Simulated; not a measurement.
# Y2C2Bi2, PBE: a self-consistent calculation at fixed positions

Program: an electronic-structure code (development build), plane waves with its own PAW datasets. The cell is a known structure type with other elements put in, at an estimated volume. It was generated, and needn't be a real material.

## Input

Lengths are in Å, energies in eV and positions fractional. Keys for the starting density, mixing and convergence are left out.

```yaml
crystal:
  lattice:
    - [0.0, 3.712849, 0.0]
    - [3.444902, -1.856425, 0.0]
    - [0.519847, 0.0, -9.986008]
  atoms:
    - { symbol: "Y", position: [0.147, 0.294, 0.864] }
    - { symbol: "Y", position: [0.853, 0.706, 0.136] }
    - { symbol: C, position: [0.42366, 0.84732, 0.9694] }
    - { symbol: C, position: [0.57634, 0.15268, 0.0306] }
    - { symbol: Bi, position: [0.1707, 0.3414, 0.3324] }
    - { symbol: Bi, position: [0.8293, 0.6586, 0.6676] }
kpoints:
  mp_grid: { grid: [6, 5, 2], shift: [0.0, 0.5, 0.5] }
magnetization:
  spin_polarized: false
scf:
  occupations: { method: gaussian, width: 0.0101 }
  lower_state_search: "off"
hamiltonian:
  pseudopotentials: { kind: paw }
  xc: pbe
basis:
  ecutwfc: 420
```

## Result

- Free energy: -32991.9851 eV per cell, -5498.6642 eV per atom (its zero depends on the PAW datasets)
- Energy extrapolated to zero smearing: -32991.9850 eV per cell
- Valence electrons: 60
- k-points at the start of the run: 30
- Spin: not polarised

Electrons near each atom are the smooth valence density's integral over a sphere (radii in Å: Y 1.40, C 1.06, Bi 1.40). The spheres may overlap, only waves up to 11 Å⁻¹ are summed, and the values aren't ionic charges.

| Atom | Electrons |
|---|---|
| Y 1 | 9.20 |
| Y 2 | 9.20 |
| C 3 | 4.48 |
| C 4 | 4.48 |
| Bi 5 | 12.90 |
| Bi 6 | 12.90 |

Long-wave Fourier components of the smooth valence density, as its integral over the cell times exp(-iG·r), in electrons:

| h k l | d, Å | Re | Im |
|---|---|---|---|
| 0 0 1 | 9.986 | 6.90 | 0.00 |
| 0 0 2 | 4.993 | -7.85 | 0.00 |
| 0 1 0 | 3.440 | -10.2 | 0.00 |
| 0 0 3 | 3.329 | 11.9 | 0.00 |
| 0 1 1 | 3.306 | 0.24 | 0.00 |
| 1 0 0 | 3.268 | 10.6 | 0.00 |
| 1 -1 0 | 3.268 | 10.6 | 0.00 |
| 0 1 -1 | 3.202 | 10.1 | 0.00 |
| 1 0 1 | 3.128 | -9.35 | 0.00 |
| 1 -1 -1 | 3.128 | -9.36 | 0.00 |
| 1 0 -1 | 3.083 | 1.52 | 0.00 |
| 1 -1 1 | 3.083 | 1.52 | 0.00 |
| 0 1 2 | 2.904 | 26.0 | 0.00 |
| 0 1 -2 | 2.767 | -11.4 | 0.00 |

This state isn't known to be the ground state.
